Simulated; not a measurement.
# O8W2Na4, a composed functional: a self-consistent calculation at fixed positions

Program: an electronic-structure code (development build), plane waves with its own PAW datasets. The cell is disordered. It was generated, and needn't be a real material.

## Input

Lengths are in Å, energies in eV and positions fractional. Keys for the starting density, mixing and convergence are left out.

```yaml
crystal:
  lattice:
    - [5.287706, 1.029337, 0.549059]
    - [-0.320174, 5.922193, 0.892645]
    - [-1.367111, -0.880913, 6.068875]
  atoms:
    - { symbol: O, position: [0.798945, 0.330047, 0.786249] }
    - { symbol: O, position: [0.276395, 0.395195, 0.468288] }
    - { symbol: O, position: [0.234534, 0.532455, 0.991384] }
    - { symbol: O, position: [0.01929, 0.154629, 0.512551] }
    - { symbol: O, position: [0.93726, 0.530193, 0.658173] }
    - { symbol: O, position: [0.07345, 0.416674, 0.221424] }
    - { symbol: O, position: [0.987074, 0.792817, 0.762435] }
    - { symbol: O, position: [0.735932, 0.479062, 0.40213] }
    - { symbol: W, position: [0.468072, 0.636178, 0.722649] }
    - { symbol: W, position: [0.22363, 0.16125, 0.872213] }
    - { symbol: Na, position: [0.59706, 0.073032, 0.56227] }
    - { symbol: Na, position: [0.738484, 0.198856, 0.132429] }
    - { symbol: Na, position: [0.487856, 0.782722, 0.177375] }
    - { symbol: Na, position: [0.021776, 0.779532, 0.386027] }
kpoints:
  mp_grid: { grid: [4, 3, 3], shift: [0.0, 0.0, 0.0] }
magnetization:
  spin_polarized: false
scf:
  occupations: { method: fermi_dirac }
  lower_state_search: "off"
hamiltonian:
  pseudopotentials: { kind: paw }
  xc: { exchange: r2scan, correlation: pbe }
total_charge: -1
basis:
  ecutwfc: 500
```

## Result

- Free energy: -31255.8608 eV per cell, -2232.5615 eV per atom (its zero depends on the PAW datasets)
- Energy extrapolated to zero smearing: -31255.6914 eV per cell
- Valence electrons: 113
- k-points at the start of the run: 19
- Spin: not polarised

Electrons near each atom are the smooth valence density's integral over a sphere (radii in Å: O 0.95, W 1.40, Na 1.40). The spheres may overlap, only waves up to 11 Å⁻¹ are summed, and the values aren't ionic charges.

| Atom | Electrons |
|---|---|
| O 1 | 5.53 |
| O 2 | 5.41 |
| O 3 | 5.48 |
| O 4 | 5.46 |
| O 5 | 5.36 |
| O 6 | 5.36 |
| O 7 | 5.44 |
| O 8 | 5.42 |
| W 9 | 11.81 |
| W 10 | 11.81 |
| Na 11 | 8.42 |
| Na 12 | 8.38 |
| Na 13 | 8.43 |
| Na 14 | 8.42 |

Long-wave Fourier components of the smooth valence density, as its integral over the cell times exp(-iG·r), in electrons:

| h k l | d, Å | Re | Im |
|---|---|---|---|
| 0 0 1 | 6.215 | -8.99 | 11.1 |
| 0 1 0 | 5.925 | -12.2 | -5.48 |
| 1 0 0 | 5.296 | 5.46 | -3.19 |
| 0 1 1 | 4.375 | 2.79 | -4.46 |
| 1 0 -1 | 4.356 | -10.2 | -7.41 |
| 1 1 0 | 4.292 | 1.37 | -3.48 |
| 0 1 -1 | 4.207 | -0.06 | -2.78 |
| 1 0 1 | 3.770 | -1.10 | -9.35 |
| 1 1 -1 | 3.690 | -2.49 | -6.59 |
| 1 -1 0 | 3.676 | -8.05 | 9.36 |
| 1 1 1 | 3.393 | 5.64 | -5.84 |
| 1 -1 -1 | 3.353 | -8.15 | -0.93 |
| 0 0 2 | 3.108 | -5.70 | -2.25 |
| 1 -1 1 | 3.004 | 3.74 | 16.2 |

This state isn't known to be the ground state.
